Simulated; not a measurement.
# VPt3, ωPBEh: a self-consistent calculation at fixed positions

Program: an electronic-structure code (development build), plane waves with its own PAW datasets. The cell matches entry 1522417 of the Crystallography Open Database, at 0.983 times its volume per atom.

## Input

Lengths are in Å, energies in eV and positions fractional. Keys for the starting density, mixing and convergence are left out.

```yaml
crystal:
  lattice:
    - [3.84839, 0.0, 0.0]
    - [0.0, 3.84839, 0.0]
    - [0.0, 0.0, 3.84839]
  atoms:
    - { symbol: V, position: [0.0, 0.0, 0.0], spin: 2.0 }
    - { symbol: Pt, position: [0.0, 0.5, 0.5], spin: 0.0 }
    - { symbol: Pt, position: [0.5, 0.0, 0.5], spin: 0.0 }
    - { symbol: Pt, position: [0.5, 0.5, 0.0], spin: 0.0 }
kpoints:
  mp_grid: { grid: [3, 3, 3], shift: [0, 0, 0] }
magnetization:
  spin_polarized: true
scf:
  occupations: { method: fermi_dirac }
hamiltonian:
  pseudopotentials: { kind: paw }
  xc: wpbeh
basis:
  ecutwfc: 420
```

## Result

The hybrid ran on the mesh above. Its free energy and density were then corrected to a 5×5×5 mesh, by adding the change that a PBE run showed between the two meshes.

- Free energy: -40456.2250 eV per cell, -10114.0562 eV per atom (its zero depends on the PAW datasets)
- Valence electrons: 67
- k-points at the start of the run: 4
- Spin: collinear
- Total spin moment of the cell: about 1.8 μB

Electrons near each atom are the smooth valence density's integral over a sphere (radii in Å: V 1.40, Pt 1.40). The spheres may overlap, only waves up to 11 Å⁻¹ are summed, and the values aren't ionic charges. The spin moments are the program's own, from other spheres that don't overlap.

| Atom | Electrons | Spin moment, μB |
|---|---|---|
| V 1 | 12.26 | 1.77 |
| Pt 2 | 17.28 | 0.13 |
| Pt 3 | 17.28 | 0.13 |
| Pt 4 | 17.28 | 0.13 |

Long-wave Fourier components of the smooth valence density, as its integral over the cell times exp(-iG·r), in electrons:

| h k l | d, Å | Re | Im |
|---|---|---|---|
| 0 0 1 | 3.848 | -3.43 | 0.00 |
| 0 1 0 | 3.848 | -3.43 | 0.00 |
| 1 0 0 | 3.848 | -3.43 | 0.00 |
| 0 1 1 | 2.721 | -2.17 | 0.00 |
| 0 1 -1 | 2.721 | -2.17 | 0.00 |
| 1 0 1 | 2.721 | -2.17 | 0.00 |
| 1 0 -1 | 2.721 | -2.17 | 0.00 |
| 1 1 0 | 2.721 | -2.17 | 0.00 |
| 1 -1 0 | 2.721 | -2.17 | 0.00 |
| 1 1 1 | 2.222 | 28.9 | 0.00 |
| 1 1 -1 | 2.222 | 28.9 | 0.00 |
| 1 -1 1 | 2.222 | 28.9 | 0.00 |
| 1 -1 -1 | 2.222 | 28.9 | 0.00 |
| 0 0 2 | 1.924 | 23.2 | 0.00 |

This state isn't known to be the ground state.
